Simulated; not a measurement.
# CuZn15Se16, r2SCAN: a self-consistent calculation at fixed positions

Program: an electronic-structure code (development build), plane waves with its own PAW datasets. The cell is a crystal's, with a point defect. It was generated, and needn't be a real material.

## Input

Lengths are in Å, energies in eV and positions fractional. Keys for the starting density, mixing and convergence are left out.

```yaml
crystal:
  lattice:
    - [-5.66547808, 5.66547808, 5.66547808]
    - [5.66547808, -5.66547808, 5.66547808]
    - [5.66547808, 5.66547808, -5.66547808]
  atoms:
    - { symbol: Cu, position: [0.0, 0.0, 0.0], spin: 1.0 }
    - { symbol: Zn, position: [0.0, 0.25, 0.75] }
    - { symbol: Zn, position: [0.0, 0.5, 0.5] }
    - { symbol: Zn, position: [0.0, 0.75, 0.25] }
    - { symbol: Zn, position: [0.25, 0.0, 0.75] }
    - { symbol: Zn, position: [0.25, 0.25, 0.5] }
    - { symbol: Zn, position: [0.25, 0.5, 0.25] }
    - { symbol: Zn, position: [0.25, 0.75, 0.0] }
    - { symbol: Zn, position: [0.5, 0.0, 0.5] }
    - { symbol: Zn, position: [0.5, 0.25, 0.25] }
    - { symbol: Zn, position: [0.5, 0.5, 0.0] }
    - { symbol: Zn, position: [0.5, 0.75, 0.75] }
    - { symbol: Zn, position: [0.75, 0.0, 0.25] }
    - { symbol: Zn, position: [0.75, 0.25, 0.0] }
    - { symbol: Zn, position: [0.75, 0.5, 0.75] }
    - { symbol: Zn, position: [0.75, 0.75, 0.5] }
    - { symbol: Se, position: [0.264122226, 0.264122226, 0.264122226] }
    - { symbol: Se, position: [0.25, 0.5, 0.0] }
    - { symbol: Se, position: [0.25, 0.75, 0.75] }
    - { symbol: Se, position: [0.25, 0.0, 0.5] }
    - { symbol: Se, position: [0.5, 0.25, 0.0] }
    - { symbol: Se, position: [0.5, 0.5, 0.75] }
    - { symbol: Se, position: [0.5, 0.75, 0.5] }
    - { symbol: Se, position: [0.5, 0.0, 0.25] }
    - { symbol: Se, position: [0.75, 0.25, 0.75] }
    - { symbol: Se, position: [0.75, 0.5, 0.5] }
    - { symbol: Se, position: [0.75, 0.75, 0.25] }
    - { symbol: Se, position: [0.735877774, 0.0, 0.0] }
    - { symbol: Se, position: [0.0, 0.25, 0.5] }
    - { symbol: Se, position: [0.0, 0.5, 0.25] }
    - { symbol: Se, position: [0.0, 0.735877774, 0.0] }
    - { symbol: Se, position: [0.0, 0.0, 0.735877774] }
kpoints:
  mp_grid: { grid: [3, 3, 3], shift: [0.5, 0.5, 0.5] }
magnetization:
  spin_polarized: true
scf:
  occupations: { method: fermi_dirac }
hamiltonian:
  pseudopotentials: { kind: paw }
  xc: r2scan
basis:
  ecutwfc: 500
```

## Result

- Free energy: -144191.3847 eV per cell, -4505.9808 eV per atom (its zero depends on the PAW datasets)
- Energy extrapolated to zero smearing: -144191.2716 eV per cell
- Valence electrons: 455
- k-points at the start of the run: 4
- Spin: collinear, with every site's spin moment under 0.01 μB

Electrons near each atom are the smooth valence density's integral over a sphere (radii in Å: Cu 1.40, Zn 1.40, Se 1.40). The spheres may overlap, only waves up to 11 Å⁻¹ are summed, and the values aren't ionic charges.

| Atom | Electrons |
|---|---|
| Cu 1 | 18.15 |
| Zn 2 | 11.27 |
| Zn 3 | 11.25 |
| Zn 4 | 11.27 |
| Zn 5 | 11.27 |
| Zn 6 | 11.27 |
| Zn 7 | 11.27 |
| Zn 8 | 11.27 |
| Zn 9 | 11.25 |
| Zn 10 | 11.27 |
| Zn 11 | 11.25 |
| Zn 12 | 11.27 |
| Zn 13 | 11.27 |
| Zn 14 | 11.27 |
| Zn 15 | 11.27 |
| Zn 16 | 11.27 |
| Se 17 | 15.16 |
| Se 18 | 15.15 |
| Se 19 | 15.15 |
| Se 20 | 15.15 |
| Se 21 | 15.15 |
| Se 22 | 15.15 |
| Se 23 | 15.15 |
| Se 24 | 15.15 |
| Se 25 | 15.15 |
| Se 26 | 15.15 |
| Se 27 | 15.15 |
| Se 28 | 15.16 |
| Se 29 | 15.15 |
| Se 30 | 15.15 |
| Se 31 | 15.16 |
| Se 32 | 15.16 |

Long-wave Fourier components of the smooth valence density, as its integral over the cell times exp(-iG·r), in electrons:

| h k l | d, Å | Re | Im |
|---|---|---|---|
| 0 0 1 | 8.012 | 4.28 | 0.00 |
| 0 1 0 | 8.012 | 4.28 | 0.00 |
| 0 1 -1 | 8.012 | 4.28 | 0.00 |
| 1 0 0 | 8.012 | 4.28 | 0.00 |
| 1 0 -1 | 8.012 | 4.28 | 0.00 |
| 1 -1 0 | 8.012 | 4.28 | 0.00 |
| 1 1 -1 | 5.665 | 1.80 | 0.00 |
| 1 -1 1 | 5.665 | 1.80 | 0.00 |
| 1 -1 -1 | 5.665 | 1.80 | 0.00 |
| 0 2 -1 | 4.626 | 4.54 | -2.28 |
| 1 1 0 | 4.626 | 4.54 | 2.28 |
| 1 1 -2 | 4.626 | 4.54 | 2.28 |
| 2 0 -1 | 4.626 | 4.54 | -2.28 |
| 0 1 1 | 4.626 | 4.54 | 2.28 |

This state isn't known to be the ground state.
